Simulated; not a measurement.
# Cu5GeTi4, PBE: a self-consistent calculation at fixed positions

Program: an electronic-structure code (development build), plane waves with its own PAW datasets. The cell is a crystal's, with a point defect. It was generated, and needn't be a real material.

## Input

Lengths are in Å, energies in eV and positions fractional. Keys for the starting density, mixing and convergence are left out.

```yaml
crystal:
  lattice:
    - [-0.004389, 6.370971, 0.006195]
    - [3.202695, -0.002195, -0.006485]
    - [1.616863, -1.600727, -7.110608]
  atoms:
    - { symbol: Cu, position: [0.906287, 0.213251, 0.599202] }
    - { symbol: Cu, position: [0.379247, 0.185479, 0.593497] }
    - { symbol: Cu, position: [0.606942, 0.762018, 0.386634] }
    - { symbol: Cu, position: [0.079801, 0.790775, 0.396248] }
    - { symbol: Cu, position: [0.996135, 0.023007, 0.003384] }
    - { symbol: Ge, position: [0.496733, 0.004805, 0.992001] }
    - { symbol: Ti, position: [0.321112, 0.409923, 0.204869] }
    - { symbol: Ti, position: [0.798078, 0.395912, 0.196468] }
    - { symbol: Ti, position: [0.195744, 0.566586, 0.81858] }
    - { symbol: Ti, position: [0.708419, 0.575717, 0.797385] }
kpoints:
  mp_grid: { grid: [3, 6, 3], shift: [0.0, 0.0, 0.0] }
magnetization:
  spin_polarized: false
scf:
  occupations: { method: methfessel_paxton, width: 0.0483 }
  lower_state_search: "off"
hamiltonian:
  pseudopotentials: { kind: paw }
  xc: pbe
basis:
  ecutwfc: 420
```

## Result

- Free energy: -47420.3651 eV per cell, -4742.0365 eV per atom (its zero depends on the PAW datasets)
- Energy extrapolated to zero smearing: -47420.3652 eV per cell
- Valence electrons: 157
- k-points at the start of the run: 28
- Spin: not polarised

Electrons near each atom are the smooth valence density's integral over a sphere (radii in Å: Cu 1.40, Ge 1.40, Ti 1.40). The spheres may overlap, only waves up to 11 Å⁻¹ are summed, and the values aren't ionic charges.

| Atom | Electrons |
|---|---|
| Cu 1 | 18.67 |
| Cu 2 | 18.53 |
| Cu 3 | 18.66 |
| Cu 4 | 18.66 |
| Cu 5 | 18.85 |
| Ge 6 | 13.43 |
| Ti 7 | 11.01 |
| Ti 8 | 11.09 |
| Ti 9 | 11.04 |
| Ti 10 | 10.94 |

Long-wave Fourier components of the smooth valence density, as its integral over the cell times exp(-iG·r), in electrons:

| h k l | d, Å | Re | Im |
|---|---|---|---|
| 0 0 1 | 7.106 | -12.3 | -2.37 |
| 1 0 0 | 6.214 | 8.06 | 1.12 |
| 1 0 -1 | 5.292 | -0.20 | -1.75 |
| 1 0 1 | 4.237 | 5.14 | 2.14 |
| 0 0 2 | 3.553 | 18.0 | 3.03 |
| 1 0 -2 | 3.427 | 9.27 | -2.01 |
| 0 1 1 | 3.127 | 24.6 | -0.84 |
| 0 1 0 | 3.122 | 12.8 | -3.53 |
| 2 0 -1 | 3.110 | 18.5 | 2.79 |
| 2 0 0 | 3.107 | 19.2 | 4.37 |
| 1 -1 -1 | 2.850 | 1.34 | 8.89 |
| 1 1 0 | 2.845 | 2.81 | -5.26 |
| 1 0 2 | 2.827 | 5.40 | -3.95 |
| 1 1 1 | 2.740 | 9.48 | -1.97 |

This state isn't known to be the ground state.
